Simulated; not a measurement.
# Cs2S4Ag6, PBE: a self-consistent calculation at fixed positions

Program: an electronic-structure code (development build), plane waves with its own PAW datasets. The cell is disordered. It was generated, and needn't be a real material.

## Input

Lengths are in Å, energies in eV and positions fractional. Keys for the starting density, mixing and convergence are left out.

```yaml
crystal:
  lattice:
    - [6.403734, 1.823532, 0.227326]
    - [0.389882, 7.704956, 0.518411]
    - [1.379994, 0.064236, 6.462342]
  atoms:
    - { symbol: Cs, position: [0.185726, 0.575969, 0.005759] }
    - { symbol: Cs, position: [0.398025, 0.059928, 0.232471] }
    - { symbol: S, position: [0.828721, 0.138972, 0.956697] }
    - { symbol: S, position: [0.905286, 0.93815, 0.293515] }
    - { symbol: Ag, position: [0.699078, 0.765271, 0.829049] }
    - { symbol: Ag, position: [0.529757, 0.205878, 0.710212] }
    - { symbol: Ag, position: [0.089439, 0.649248, 0.520112] }
    - { symbol: Ag, position: [0.277783, 0.964162, 0.759458] }
    - { symbol: Ag, position: [0.84574, 0.289147, 0.377355] }
    - { symbol: Ag, position: [0.534322, 0.625472, 0.539863] }
    - { symbol: S, position: [0.113689, 0.300954, 0.636407] }
    - { symbol: S, position: [0.927181, 0.988222, 0.634748] }
kpoints:
  mp_grid: { grid: [3, 3, 3], shift: [0.5, 0.0, 0.0] }
magnetization:
  spin_polarized: false
scf:
  occupations: { method: fermi_dirac }
  lower_state_search: "off"
hamiltonian:
  pseudopotentials: { kind: paw }
  xc: pbe
basis:
  ecutwfc: 420
```

## Result

- Free energy: -60490.8197 eV per cell, -5040.9016 eV per atom (its zero depends on the PAW datasets)
- Energy extrapolated to zero smearing: -60490.7436 eV per cell
- Valence electrons: 156
- k-points at the start of the run: 14
- Spin: not polarised

Electrons near each atom are the smooth valence density's integral over a sphere (radii in Å: Cs 1.40, S 1.32, Ag 1.40). The spheres may overlap, only waves up to 11 Å⁻¹ are summed, and the values aren't ionic charges.

| Atom | Electrons |
|---|---|
| Cs 1 | 6.71 |
| Cs 2 | 6.73 |
| S 3 | 5.15 |
| S 4 | 5.23 |
| Ag 5 | 17.95 |
| Ag 6 | 17.96 |
| Ag 7 | 17.98 |
| Ag 8 | 18.03 |
| Ag 9 | 17.93 |
| Ag 10 | 17.93 |
| S 11 | 5.15 |
| S 12 | 5.36 |

Long-wave Fourier components of the smooth valence density, as the integral over the cell of the density times exp(-iG·r), in electrons:

| h k l | d, Å | Re | Im |
|---|---|---|---|
| 0 1 0 | 7.316 | 8.65 | 8.13 |
| 0 0 1 | 6.420 | -36.8 | 40.5 |
| 1 0 0 | 6.147 | -5.84 | 7.18 |
| 1 1 0 | 5.660 | 3.50 | -4.28 |
| 1 0 1 | 5.032 | 2.04 | -24.9 |
| 0 1 1 | 4.850 | 4.54 | 13.9 |
| 0 1 -1 | 4.802 | 33.5 | -13.6 |
| 1 1 1 | 4.777 | -19.6 | -11.1 |
| 1 -1 0 | 4.114 | -13.2 | -5.00 |
| 1 0 -1 | 4.017 | -12.2 | 22.9 |
| 1 1 -1 | 3.859 | -16.0 | 18.5 |
| 1 -1 1 | 3.713 | 25.4 | 14.0 |
| 1 2 0 | 3.693 | -2.44 | -21.1 |
| 0 2 0 | 3.658 | -22.3 | -24.1 |

This state isn't known to be the ground state.
